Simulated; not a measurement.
# PdCl, r2SCAN: a self-consistent calculation at fixed positions

Program: an electronic-structure code (development build), plane waves with its own PAW datasets. The cell is a known structure type with other elements put in, at an estimated volume. It was generated, and needn't be a real material.

## Input

Lengths are in Å, energies in eV and positions fractional. Keys for the starting density, mixing and convergence are left out.

```yaml
crystal:
  lattice:
    - [0.0, 2.7893011, 2.7893011]
    - [2.7893011, 0.0, 2.7893011]
    - [2.7893011, 2.7893011, 0.0]
  atoms:
    - { symbol: Pd, position: [0.0, 0.0, 0.0] }
    - { symbol: Cl, position: [0.25, 0.25, 0.25] }
kpoints:
  mp_grid: { grid: [6, 6, 6], shift: [0.0, 0.0, 0.0] }
magnetization:
  spin_polarized: false
scf:
  occupations: { method: fermi_dirac }
  lower_state_search: "off"
hamiltonian:
  pseudopotentials: { kind: paw }
  xc: r2scan
basis:
  ecutwfc: 500
```

## Result

- Free energy: -8069.3034 eV per cell, -4034.6517 eV per atom (its zero depends on the PAW datasets)
- Energy extrapolated to zero smearing: -8069.2613 eV per cell
- Valence electrons: 25
- k-points at the start of the run: 16
- Spin: not polarised

Electrons near each atom are the smooth valence density's integral over a sphere (radii in Å: Pd 1.40, Cl 1.28). The spheres may overlap, only waves up to 11 Å⁻¹ are summed, and the values aren't ionic charges.

| Atom | Electrons |
|---|---|
| Pd 1 | 17.24 |
| Cl 2 | 6.35 |

Long-wave Fourier components of the smooth valence density, as its integral over the cell times exp(-iG·r), in electrons:

| h k l | d, Å | Re | Im |
|---|---|---|---|
| 0 0 1 | 3.221 | 12.3 | -3.78 |
| 0 1 0 | 3.221 | 12.3 | -3.78 |
| 1 0 0 | 3.221 | 12.3 | -3.78 |
| 1 1 1 | 3.221 | 12.3 | 3.78 |
| 0 1 1 | 2.789 | 7.91 | 0.00 |
| 1 0 1 | 2.789 | 7.91 | 0.00 |
| 1 1 0 | 2.789 | 7.91 | 0.00 |
| 0 1 -1 | 1.972 | 8.63 | 0.00 |
| 1 0 -1 | 1.972 | 8.63 | 0.00 |
| 1 1 2 | 1.972 | 8.63 | 0.00 |
| 1 2 1 | 1.972 | 8.63 | 0.00 |
| 1 -1 0 | 1.972 | 8.63 | 0.00 |
| 2 1 1 | 1.972 | 8.63 | 0.00 |
| 0 1 2 | 1.682 | 5.52 | 0.60 |

This state isn't known to be the ground state.
